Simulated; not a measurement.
# Fe2W2O8, PBE +U: a self-consistent calculation at fixed positions

Program: an electronic-structure code (development build), plane waves with its own PAW datasets. The cell is a known structure type with other elements put in, at an estimated volume. It was generated, and needn't be a real material. It carries a charge of -1 e.

## Input

Lengths are in Å, energies in eV and positions fractional. Keys for the starting density, mixing and convergence are left out.

```yaml
crystal:
  lattice:
    - [4.50834919, 2.83604868, 0.0]
    - [4.50834919, -2.83604868, 0.0]
    - [0.18040385, 0.0, -4.51120233]
  atoms:
    - { symbol: Fe, position: [0.259, 0.259, 0.5142], spin: 4.0 }
    - { symbol: Fe, position: [0.741, 0.741, 0.4858], spin: 4.0 }
    - { symbol: W, position: [0.7716, 0.2284, 0.0], spin: 1.0 }
    - { symbol: W, position: [0.2284, 0.7716, 0.0], spin: 1.0 }
    - { symbol: O, position: [0.3953, 0.9055, 0.6988], spin: 0.0 }
    - { symbol: O, position: [0.0945, 0.6047, 0.3012], spin: 0.0 }
    - { symbol: O, position: [0.6047, 0.0945, 0.3012], spin: 0.0 }
    - { symbol: O, position: [0.9055, 0.3953, 0.6988], spin: 0.0 }
    - { symbol: O, position: [0.1141, 0.1141, 0.2209], spin: 0.0 }
    - { symbol: O, position: [0.8859, 0.8859, 0.7791], spin: 0.0 }
    - { symbol: O, position: [0.4023, 0.4023, 0.8025], spin: 0.0 }
    - { symbol: O, position: [0.5977, 0.5977, 0.1975], spin: 0.0 }
kpoints:
  mp_grid: { grid: [4, 4, 4], shift: [0.5, 0.5, 0.5] }
magnetization:
  spin_polarized: true
scf:
  occupations: { method: fermi_dirac, width: 0.0118 }
hamiltonian:
  pseudopotentials: { kind: paw }
  xc: pbe
  hubbard:
    projectors: all-electron-ortho-atomic
    sites:
      - { species: Fe, l: d, u_eff: 5.99 }
      - { species: W, l: d, u_eff: 3.97 }
total_charge: -1
basis:
  ecutwfc: 420
```

## Result

- Free energy: -34240.4650 eV per cell, -2853.3721 eV per atom (its zero depends on the PAW datasets)
- Energy extrapolated to zero smearing: -34240.4646 eV per cell
- Valence electrons: 109
- k-points at the start of the run: 32 (the crystal's symmetry wasn't imposed)
- Spin: collinear
- Total spin moment of the cell: about 7.0 μB

Electrons near each atom are the smooth valence density's integral over a sphere (radii in Å: Fe 1.40, W 1.40, O 0.95). The spheres may overlap, only waves up to 11 Å⁻¹ are summed, and the values aren't ionic charges. The spin moments are the program's own, from other spheres that don't overlap.

| Atom | Electrons | Spin moment, μB |
|---|---|---|
| Fe 1 | 17.15 | 2.97 |
| Fe 2 | 17.15 | 2.97 |
| W 3 | 13.63 | 0.04 |
| W 4 | 13.63 | 0.04 |
| O 5 | 5.93 | 0.03 |
| O 6 | 5.93 | 0.03 |
| O 7 | 5.93 | 0.03 |
| O 8 | 5.93 | 0.03 |
| O 9 | 5.89 | -0.02 |
| O 10 | 5.89 | -0.02 |
| O 11 | 5.89 | -0.02 |
| O 12 | 5.89 | -0.02 |

Long-wave Fourier components of the smooth valence density, as the integral over the cell of the density times exp(-iG·r), in electrons:

| h k l | d, Å | Re | Im |
|---|---|---|---|
| 0 1 0 | 4.800 | 0.99 | 0.00 |
| 1 0 0 | 4.800 | 0.99 | 0.00 |
| 0 0 1 | 4.511 | -7.98 | 0.00 |
| 1 1 0 | 4.505 | -8.22 | 0.00 |
| 0 1 1 | 3.323 | 3.88 | 0.00 |
| 1 0 1 | 3.323 | 3.88 | 0.00 |
| 1 1 1 | 3.253 | 41.2 | 0.00 |
| 0 1 -1 | 3.253 | 0.53 | 0.00 |
| 1 0 -1 | 3.253 | 0.53 | 0.00 |
| 1 1 -1 | 3.126 | 41.7 | 0.00 |
| 1 -1 0 | 2.836 | 8.84 | 0.00 |
| 1 2 0 | 2.654 | 2.52 | 0.00 |
| 2 1 0 | 2.654 | 2.52 | 0.00 |
| 1 -1 1 | 2.401 | -21.2 | 0.00 |

This state isn't known to be the ground state.
